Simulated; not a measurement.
# Pd4Se8, a composed functional: a self-consistent calculation at fixed positions

Program: an electronic-structure code (development build), plane waves with its own PAW datasets. The cell is strained, with displaced atoms. It was generated, and needn't be a real material.

## Input

Lengths are in Å, energies in eV and positions fractional. Keys for the starting density, mixing and convergence are left out.

```yaml
crystal:
  lattice:
    - [5.646082, 0.054977, -0.024384]
    - [0.055746, 5.624887, 0.040287]
    - [-0.032696, 0.053276, 7.363002]
  atoms:
    - { symbol: Pd, position: [0.97971, 0.000103, 0.991131] }
    - { symbol: Pd, position: [0.516095, 0.974873, 0.503921] }
    - { symbol: Pd, position: [0.502782, 0.467817, 0.006914] }
    - { symbol: Pd, position: [0.969904, 0.501673, 0.493367] }
    - { symbol: Se, position: [0.379319, 0.355999, 0.428125] }
    - { symbol: Se, position: [0.132271, 0.643192, 0.911556] }
    - { symbol: Se, position: [0.896075, 0.099976, 0.600761] }
    - { symbol: Se, position: [0.612344, 0.883232, 0.088738] }
    - { symbol: Se, position: [0.614966, 0.61897, 0.577524] }
    - { symbol: Se, position: [0.886995, 0.367298, 0.086437] }
    - { symbol: Se, position: [0.108926, 0.891056, 0.407135] }
    - { symbol: Se, position: [0.376523, 0.092939, 0.913302] }
kpoints:
  mp_grid: { grid: [3, 3, 3], shift: [0.5, 0.0, 0.0] }
magnetization:
  spin_polarized: false
scf:
  occupations: { method: fermi_dirac }
  lower_state_search: "off"
hamiltonian:
  pseudopotentials: { kind: paw }
  xc: { exchange: r2scan, correlation: pbe }
basis:
  ecutwfc: 500
```

## Result

- Free energy: -71762.7475 eV per cell, -5980.2290 eV per atom (its zero depends on the PAW datasets)
- Energy extrapolated to zero smearing: -71762.7271 eV per cell
- Valence electrons: 200
- k-points at the start of the run: 14
- Spin: not polarised

Electrons near each atom are the smooth valence density's integral over a sphere (radii in Å: Pd 1.40, Se 1.40). The spheres may overlap, only waves up to 11 Å⁻¹ are summed, and the values aren't ionic charges.

| Atom | Electrons |
|---|---|
| Pd 1 | 17.89 |
| Pd 2 | 17.88 |
| Pd 3 | 17.63 |
| Pd 4 | 17.67 |
| Se 5 | 15.30 |
| Se 6 | 15.30 |
| Se 7 | 15.36 |
| Se 8 | 15.42 |
| Se 9 | 15.74 |
| Se 10 | 15.36 |
| Se 11 | 15.31 |
| Se 12 | 15.45 |

Long-wave Fourier components of the smooth valence density, as the integral over the cell of the density times exp(-iG·r), in electrons:

| h k l | d, Å | Re | Im |
|---|---|---|---|
| 0 0 1 | 7.362 | -0.23 | 0.99 |
| 1 0 0 | 5.645 | 0.36 | 4.15 |
| 0 1 0 | 5.624 | 7.26 | 0.85 |
| 0 1 1 | 4.501 | 0.54 | -0.17 |
| 1 0 -1 | 4.499 | -1.48 | -3.26 |
| 1 0 1 | 4.460 | 1.52 | -2.15 |
| 0 1 -1 | 4.438 | 4.18 | -5.86 |
| 1 1 0 | 4.024 | 1.88 | -1.50 |
| 1 -1 0 | 3.945 | 2.12 | -1.40 |
| 0 0 2 | 3.681 | 97.5 | -0.18 |
| 1 1 1 | 3.537 | 12.4 | 7.50 |
| 1 1 -1 | 3.525 | 14.1 | 0.96 |
| 1 -1 -1 | 3.502 | 2.52 | -0.31 |
| 1 -1 1 | 3.454 | 0.50 | 1.34 |

This state isn't known to be the ground state.
